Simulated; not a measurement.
# YRu2Si2, a composed functional: a self-consistent calculation at fixed positions

Program: an electronic-structure code (development build), plane waves with its own PAW datasets. The cell is strained, with displaced atoms. It was generated, and needn't be a real material.

## Input

Lengths are in Å, energies in eV and positions fractional. Keys for the starting density, mixing and convergence are left out.

```yaml
crystal:
  lattice:
    - [0.0319, 4.027654, 0.00823]
    - [4.13398, 0.0319, 0.071419]
    - [2.000988, 2.020333, -4.710221]
  atoms:
    - { symbol: "Y", position: [0.963092, 0.994696, 0.022744] }
    - { symbol: Ru, position: [0.720094, 0.266713, 0.476952] }
    - { symbol: Ru, position: [0.276425, 0.75886, 0.481014] }
    - { symbol: Si, position: [0.388046, 0.390163, 0.23825] }
    - { symbol: Si, position: [0.60677, 0.636341, 0.759201] }
kpoints:
  mp_grid: { grid: [5, 5, 4], shift: [0.5, 0.5, 0.0] }
magnetization:
  spin_polarized: false
scf:
  occupations: { method: fermi_dirac }
  lower_state_search: "off"
hamiltonian:
  pseudopotentials: { kind: paw }
  xc: { exchange: r2scan, correlation: pbesol }
basis:
  ecutwfc: 500
```

## Result

- Free energy: -16949.4489 eV per cell, -3389.8898 eV per atom (its zero depends on the PAW datasets)
- Energy extrapolated to zero smearing: -16949.4150 eV per cell
- Valence electrons: 51
- k-points at the start of the run: 51
- Spin: not polarised

Electrons near each atom are the smooth valence density's integral over a sphere (radii in Å: Y 1.40, Ru 1.40, Si 1.40). The spheres may overlap, only waves up to 11 Å⁻¹ are summed, and the values aren't ionic charges.

| Atom | Electrons |
|---|---|
| Y 1 | 8.92 |
| Ru 2 | 15.63 |
| Ru 3 | 15.60 |
| Si 4 | 4.48 |
| Si 5 | 4.01 |

Long-wave Fourier components of the smooth valence density, as its integral over the cell times exp(-iG·r), in electrons:

| h k l | d, Å | Re | Im |
|---|---|---|---|
| 0 0 1 | 4.748 | -17.7 | -4.59 |
| 0 1 0 | 3.837 | 3.41 | 0.49 |
| 0 1 1 | 3.742 | 4.08 | -0.49 |
| 1 0 0 | 3.712 | -0.51 | 1.43 |
| 1 0 1 | 3.703 | 8.35 | 1.16 |
| 1 1 1 | 2.907 | -11.5 | -0.69 |
| 1 -1 0 | 2.862 | -11.4 | -0.48 |
| 0 1 -1 | 2.556 | 5.65 | 0.53 |
| 1 1 0 | 2.509 | 20.0 | -0.02 |
| 1 0 -1 | 2.493 | 7.05 | 1.16 |
| 1 0 2 | 2.484 | 1.75 | -1.08 |
| 1 -1 1 | 2.474 | 19.0 | 3.64 |
| 0 1 2 | 2.472 | 4.61 | -1.05 |
| 1 1 2 | 2.450 | 19.0 | 2.90 |

This state isn't known to be the ground state.
